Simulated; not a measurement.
# CeCu2Si2, PBE +U: a self-consistent calculation at fixed positions

Program: an electronic-structure code (development build), plane waves with its own PAW datasets. The cell matches entry 4500157 of the Crystallography Open Database, at 0.963 times its volume per atom.

## Input

Lengths are in Å, energies in eV and positions fractional. Keys for the starting density, mixing and convergence are left out.

```yaml
crystal:
  lattice:
    - [-2.02035908, 2.02035908, 4.89290286]
    - [2.02035908, -2.02035908, 4.89290286]
    - [2.02035908, 2.02035908, -4.89290286]
  atoms:
    - { symbol: Ce, position: [0.0, 0.0, 0.0] }
    - { symbol: Cu, position: [0.75, 0.25, 0.5] }
    - { symbol: Cu, position: [0.25, 0.75, 0.5] }
    - { symbol: Si, position: [0.37939, 0.37939, 0.0] }
    - { symbol: Si, position: [0.62061, 0.62061, 0.0] }
kpoints:
  mp_grid: { grid: [5, 5, 6], shift: [0.5, 0.5, 0.0] }
magnetization:
  spin_polarized: true
scf:
  occupations: { method: fermi_dirac, width: 0.039 }
hamiltonian:
  pseudopotentials: { kind: paw }
  xc: pbe
  hubbard:
    projectors: all-electron-ortho-atomic
    sites:
      - { species: Ce, l: f, u_eff: 4.69 }
      - { species: Cu, l: d, u_eff: 3.37 }
basis:
  ecutwfc: 420
```

## Result

- Free energy: -21098.7051 eV per cell, -4219.7410 eV per atom (its zero depends on the PAW datasets)
- Energy extrapolated to zero smearing: -21098.7027 eV per cell
- Valence electrons: 58
- k-points at the start of the run: 48
- Spin: collinear
- Total spin moment of the cell: about 1.0 μB

Electrons near each atom are the smooth valence density's integral over a sphere (radii in Å: Ce 1.40, Cu 1.40, Si 1.40). The spheres may overlap, only waves up to 11 Å⁻¹ are summed, and the values aren't ionic charges. The spin moments are the program's own, from other spheres that don't overlap.

| Atom | Electrons | Spin moment, μB |
|---|---|---|
| Ce 1 | 9.38 | 0.96 |
| Cu 2 | 18.84 | 0.00 |
| Cu 3 | 18.84 | 0.00 |
| Si 4 | 3.61 | 0.00 |
| Si 5 | 3.61 | 0.00 |

Long-wave Fourier components of the smooth valence density, as its integral over the cell times exp(-iG·r), in electrons:

| h k l | d, Å | Re | Im |
|---|---|---|---|
| 1 1 -1 | 4.893 | -25.7 | 0.00 |
| 0 1 0 | 3.735 | 3.67 | 0.00 |
| 0 1 -1 | 3.735 | 3.66 | 0.00 |
| 1 0 0 | 3.735 | 3.67 | 0.00 |
| 1 0 -1 | 3.735 | 3.66 | 0.00 |
| 0 0 1 | 2.857 | -22.5 | 0.00 |
| 1 -1 0 | 2.857 | -22.5 | 0.00 |
| 1 2 -2 | 2.538 | 4.01 | 0.00 |
| 1 2 -1 | 2.538 | 4.01 | 0.00 |
| 2 1 -2 | 2.538 | 4.01 | 0.00 |
| 2 1 -1 | 2.538 | 4.01 | 0.00 |
| 0 2 -1 | 2.467 | 29.4 | 0.00 |
| 1 1 0 | 2.467 | 29.4 | 0.00 |
| 1 1 -2 | 2.467 | 29.4 | 0.00 |

This state isn't known to be the ground state. An open f shell has many self-consistent states, and a run often ends in a higher one.
